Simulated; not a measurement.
# Cu4Rb4O4F, a composed functional: a self-consistent calculation at fixed positions

Program: an electronic-structure code (development build), plane waves with its own PAW datasets. The cell is a crystal's, with a point defect. It was generated, and needn't be a real material.

## Input

Lengths are in Å, energies in eV and positions fractional. Keys for the starting density, mixing and convergence are left out.

```yaml
crystal:
  lattice:
    - [-0.181644, -0.021297, 5.584253]
    - [4.690533, -4.956623, 2.660513]
    - [4.947858, 5.032304, -2.9587]
  atoms:
    - { symbol: Cu, position: [0.105953, 0.006162, 0.266526] }
    - { symbol: Cu, position: [0.13774, 0.737438, 0.989073] }
    - { symbol: Cu, position: [0.851487, 0.003391, 0.714504] }
    - { symbol: Cu, position: [0.880052, 0.254173, 0.000367] }
    - { symbol: Rb, position: [0.176681, 0.307724, 0.690413] }
    - { symbol: Rb, position: [0.49115, 0.316343, 0.304343] }
    - { symbol: Rb, position: [0.786687, 0.69272, 0.304218] }
    - { symbol: Rb, position: [0.520165, 0.695821, 0.700163] }
    - { symbol: O, position: [0.993998, 0.287229, 0.260487] }
    - { symbol: O, position: [0.255317, 0.728893, 0.27494] }
    - { symbol: O, position: [0.986167, 0.732701, 0.706721] }
    - { symbol: O, position: [0.731344, 0.27724, 0.74291] }
    - { symbol: F, position: [0.161568, 0.020747, 0.009347] }
kpoints:
  mp_grid: { grid: [4, 3, 3], shift: [0.5, 0.0, 0.5] }
magnetization:
  spin_polarized: false
scf:
  occupations: { method: fermi_dirac, width: 0.0169 }
  lower_state_search: "off"
hamiltonian:
  pseudopotentials: { kind: paw }
  xc:
    exchange: { pbe: { weight: 1.0, kappa: 1.248, mu: 0.1534 } }
    correlation: { pbe: { weight: 1.0, beta: 0.0673 } }
basis:
  ecutwfc: 420
```

## Result

- Free energy: -42370.1489 eV per cell, -3259.2422 eV per atom (its zero depends on the PAW datasets)
- Energy extrapolated to zero smearing: -42370.1384 eV per cell
- Valence electrons: 143
- k-points at the start of the run: 18
- Spin: not polarised

Electrons near each atom are the smooth valence density's integral over a sphere (radii in Å: Cu 1.40, Rb 1.40, O 0.95, F 0.96). The spheres may overlap, only waves up to 11 Å⁻¹ are summed, and the values aren't ionic charges.

| Atom | Electrons |
|---|---|
| Cu 1 | 18.85 |
| Cu 2 | 18.64 |
| Cu 3 | 18.98 |
| Cu 4 | 19.54 |
| Rb 5 | 7.49 |
| Rb 6 | 7.50 |
| Rb 7 | 7.50 |
| Rb 8 | 7.49 |
| O 9 | 5.61 |
| O 10 | 5.56 |
| O 11 | 5.59 |
| O 12 | 5.63 |
| F 13 | 6.75 |

Long-wave Fourier components of the smooth valence density, as its integral over the cell times exp(-iG·r), in electrons:

| h k l | d, Å | Re | Im |
|---|---|---|---|
| 0 0 1 | 6.976 | 23.4 | 0.25 |
| 0 1 0 | 6.871 | 25.9 | -1.57 |
| 0 1 -1 | 4.983 | 3.88 | -2.34 |
| 1 0 -1 | 4.963 | 48.1 | -5.99 |
| 1 1 -1 | 4.880 | 48.4 | -6.34 |
| 1 0 0 | 4.853 | 51.9 | -1.99 |
| 0 1 1 | 4.811 | 1.06 | -2.09 |
| 1 1 0 | 4.697 | 48.7 | -5.45 |
| 1 1 -2 | 3.541 | -1.55 | -7.34 |
| 1 0 -2 | 3.539 | -3.98 | -6.09 |
| 1 -1 -1 | 3.501 | -2.32 | 0.41 |
| 1 -1 0 | 3.493 | 2.69 | 1.02 |
| 0 0 2 | 3.488 | -26.6 | -2.96 |
| 0 2 0 | 3.436 | -27.1 | -2.90 |

This state isn't known to be the ground state.
